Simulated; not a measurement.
# EuRbO2, a composed functional: a self-consistent calculation at fixed positions

Program: an electronic-structure code (development build), plane waves with its own PAW datasets. The cell is strained, with displaced atoms. It was generated, and needn't be a real material.

## Input

Lengths are in Å, energies in eV and positions fractional. Keys for the starting density, mixing and convergence are left out.

```yaml
crystal:
  lattice:
    - [3.594475, -0.005765, -0.050111]
    - [-1.80223, 3.190718, -0.005692]
    - [-1.890229, 1.000789, 6.772227]
  atoms:
    - { symbol: Eu, position: [0.497349, 0.492617, 0.516127] }
    - { symbol: Rb, position: [0.974415, 0.010636, 0.995395] }
    - { symbol: O, position: [0.248235, 0.763328, 0.658055] }
    - { symbol: O, position: [0.826813, 0.261692, 0.348226] }
kpoints:
  mp_grid: { grid: [6, 6, 3], shift: [0.0, 0.5, 0.5] }
magnetization:
  spin_polarized: false
scf:
  occupations: { method: fermi_dirac }
  lower_state_search: "off"
hamiltonian:
  pseudopotentials: { kind: paw }
  xc: { exchange: { pbe: 0.58, rpbe: 0.42 }, correlation: pbesol }
basis:
  ecutwfc: 420
```

## Result

- Free energy: -13197.4210 eV per cell, -3299.3552 eV per atom (its zero depends on the PAW datasets)
- Energy extrapolated to zero smearing: -13197.0658 eV per cell
- Valence electrons: 38
- k-points at the start of the run: 54
- Spin: not polarised

Electrons near each atom are the smooth valence density's integral over a sphere (radii in Å: Eu 1.40, Rb 1.40, O 0.95). The spheres may overlap, only waves up to 11 Å⁻¹ are summed, and the values aren't ionic charges.

| Atom | Electrons |
|---|---|
| Eu 1 | 14.94 |
| Rb 2 | 7.48 |
| O 3 | 5.66 |
| O 4 | 5.61 |

Long-wave Fourier components of the smooth valence density, as its integral over the cell times exp(-iG·r), in electrons:

| h k l | d, Å | Re | Im |
|---|---|---|---|
| 0 0 1 | 6.755 | -13.9 | 1.81 |
| 0 0 2 | 3.377 | 11.4 | -1.74 |
| 0 1 0 | 3.158 | -5.55 | -0.76 |
| 1 -1 -1 | 3.105 | -2.43 | -0.27 |
| 1 0 0 | 3.074 | -3.34 | 0.00 |
| 0 1 1 | 3.024 | 6.27 | 0.05 |
| 1 0 -1 | 3.015 | 5.32 | 3.55 |
| 1 -1 0 | 2.983 | 4.88 | 2.03 |
| 0 1 -1 | 2.722 | 19.4 | 0.54 |
| 1 -1 -2 | 2.683 | 17.0 | 1.50 |
| 1 0 1 | 2.621 | 17.2 | -1.49 |
| 1 0 -2 | 2.516 | 1.54 | -2.68 |
| 0 1 2 | 2.482 | 2.41 | 0.36 |
| 1 -1 1 | 2.462 | 0.82 | 0.80 |

This state isn't known to be the ground state.
